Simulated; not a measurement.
# O8S2Li2Cs2, a composed functional: a self-consistent calculation at fixed positions

Program: an electronic-structure code (development build), plane waves with its own PAW datasets. The cell is a known structure type with other elements put in, then strained and with its atoms displaced. It was generated, and needn't be a real material.

## Input

Lengths are in Å, energies in eV and positions fractional. Keys for the starting density, mixing and convergence are left out.

```yaml
crystal:
  lattice:
    - [5.316128, 0.107806, 0.019219]
    - [-2.564701, 4.787601, 0.170138]
    - [0.03227, 0.3485, 8.599492]
  atoms:
    - { symbol: O, position: [0.604219, 0.950718, 0.950357] }
    - { symbol: O, position: [0.660804, 0.603325, 0.453131] }
    - { symbol: O, position: [0.053903, 0.661456, 0.955766] }
    - { symbol: O, position: [0.4103, 0.066563, 0.454686] }
    - { symbol: O, position: [0.341117, 0.401484, 0.945315] }
    - { symbol: O, position: [0.946169, 0.347019, 0.452283] }
    - { symbol: S, position: [0.32576, 0.664094, 0.893676] }
    - { symbol: S, position: [0.666587, 0.340496, 0.398963] }
    - { symbol: Li, position: [0.320759, 0.660082, 0.509575] }
    - { symbol: Li, position: [0.642687, 0.322373, 0.013088] }
    - { symbol: Cs, position: [0.990944, 0.99098, 0.187641] }
    - { symbol: Cs, position: [0.99746, 0.996927, 0.701237] }
    - { symbol: O, position: [0.349974, 0.669175, 0.727566] }
    - { symbol: O, position: [0.674027, 0.338754, 0.230036] }
kpoints:
  mp_grid: { grid: [4, 4, 2], shift: [0.5, 0.5, 0.0] }
magnetization:
  spin_polarized: false
scf:
  occupations: { method: fermi_dirac }
  lower_state_search: "off"
hamiltonian:
  pseudopotentials: { kind: paw }
  xc: { exchange: rpbe, correlation: lyp }
basis:
  ecutwfc: 420
```

## Result

- Free energy: -18139.4074 eV per cell, -1295.6720 eV per atom (its zero depends on the PAW datasets)
- Energy extrapolated to zero smearing: -18139.4074 eV per cell
- Valence electrons: 84
- k-points at the start of the run: 16
- Spin: not polarised

Electrons near each atom are the smooth valence density's integral over a sphere (radii in Å: O 0.95, S 1.32, Li 1.40, Cs 1.40). The spheres may overlap, only waves up to 11 Å⁻¹ are summed, and the values aren't ionic charges.

| Atom | Electrons |
|---|---|
| O 1 | 5.71 |
| O 2 | 5.86 |
| O 3 | 5.87 |
| O 4 | 5.88 |
| O 5 | 5.93 |
| O 6 | 5.87 |
| S 7 | 9.21 |
| S 8 | 9.40 |
| Li 9 | 3.31 |
| Li 10 | 3.39 |
| Cs 11 | 6.75 |
| Cs 12 | 6.76 |
| O 13 | 6.04 |
| O 14 | 6.01 |

Long-wave Fourier components of the smooth valence density, as its integral over the cell times exp(-iG·r), in electrons:

| h k l | d, Å | Re | Im |
|---|---|---|---|
| 0 0 1 | 8.581 | 0.30 | 0.57 |
| 0 1 0 | 4.827 | -5.04 | 0.21 |
| 1 0 0 | 4.734 | -5.08 | 0.94 |
| 1 -1 0 | 4.580 | -4.57 | -0.21 |
| 0 1 1 | 4.354 | -13.5 | 6.58 |
| 0 0 2 | 4.290 | 14.3 | 14.9 |
| 1 0 1 | 4.221 | 15.6 | -6.68 |
| 1 -1 -1 | 4.096 | 15.3 | 4.79 |
| 0 1 -1 | 4.075 | 15.2 | 5.23 |
| 1 0 -1 | 4.072 | -14.3 | -5.09 |
| 1 -1 1 | 3.987 | -14.3 | 6.04 |
| 0 1 2 | 3.338 | -6.11 | -8.72 |
| 1 0 2 | 3.248 | -6.04 | -7.95 |
| 1 -1 -2 | 3.183 | -6.77 | 6.22 |

This state isn't known to be the ground state.
